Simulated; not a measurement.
# BSc2, PBE: a self-consistent calculation at fixed positions

Program: an electronic-structure code (development build), plane waves with its own PAW datasets. The system is an isolated atom, molecule or cluster in a periodic box.

## Input

Lengths are in Å, energies in eV and positions fractional. Keys for the starting density, mixing and convergence are left out.

```yaml
crystal:
  lattice:
    - [14.895199, 0.0, 0.0]
    - [0.0, 14.895199, 0.0]
    - [0.0, 0.0, 14.895199]
  atoms:
    - { symbol: B, position: [0.5, 0.5, 0.5] }
    - { symbol: Sc, position: [0.589007062, 0.551388232, 0.611369249] }
    - { symbol: Sc, position: [0.500017798, 0.397254362, 0.611369249] }
kpoints:
  mp_grid: { grid: [1, 1, 1], shift: [0.0, 0.0, 0.0] }
magnetization:
  spin_polarized: false
scf:
  occupations: { method: fermi_dirac }
  lower_state_search: "off"
hamiltonian:
  pseudopotentials: { kind: paw }
  xc: pbe
basis:
  ecutwfc: 420
```

## Result

- Free energy: -4419.0332 eV per cell, -1473.0111 eV per atom (its zero depends on the PAW datasets)
- Energy extrapolated to zero smearing: -4418.9121 eV per cell
- Valence electrons: 25
- k-points at the start of the run: 1
- Spin: not polarised

Electrons near each atom are the smooth valence density's integral over a sphere (radii in Å: B 1.15, Sc 1.40). The spheres may overlap, only waves up to 11 Å⁻¹ are summed, and the values aren't ionic charges.

| Atom | Electrons |
|---|---|
| B 1 | 2.34 |
| Sc 2 | 9.52 |
| Sc 3 | 9.52 |

Long-wave Fourier components of the smooth valence density, as its integral over the cell times exp(-iG·r), in electrons:

| h k l | d, Å | Re | Im |
|---|---|---|---|
| 0 0 1 | 14.895 | -19.3 | 13.5 |
| 0 1 0 | 14.895 | -21.7 | -3.00 |
| 1 0 0 | 14.895 | -22.7 | 5.57 |
| 0 1 1 | 10.533 | 18.7 | -9.28 |
| 0 1 -1 | 10.533 | 14.9 | 13.7 |
| 1 0 1 | 10.533 | 14.0 | -16.2 |
| 1 0 -1 | 10.533 | 21.0 | 8.00 |
| 1 1 0 | 10.533 | 18.0 | -1.77 |
| 1 -1 0 | 10.533 | 21.2 | -8.52 |
| 1 1 1 | 8.600 | -12.9 | 10.6 |
| 1 1 -1 | 8.600 | -15.1 | -7.98 |
| 1 -1 1 | 8.600 | -11.1 | 17.6 |
| 1 -1 -1 | 8.600 | -21.8 | -4.98 |
| 0 0 2 | 7.448 | 6.19 | -18.9 |

This state isn't known to be the ground state.
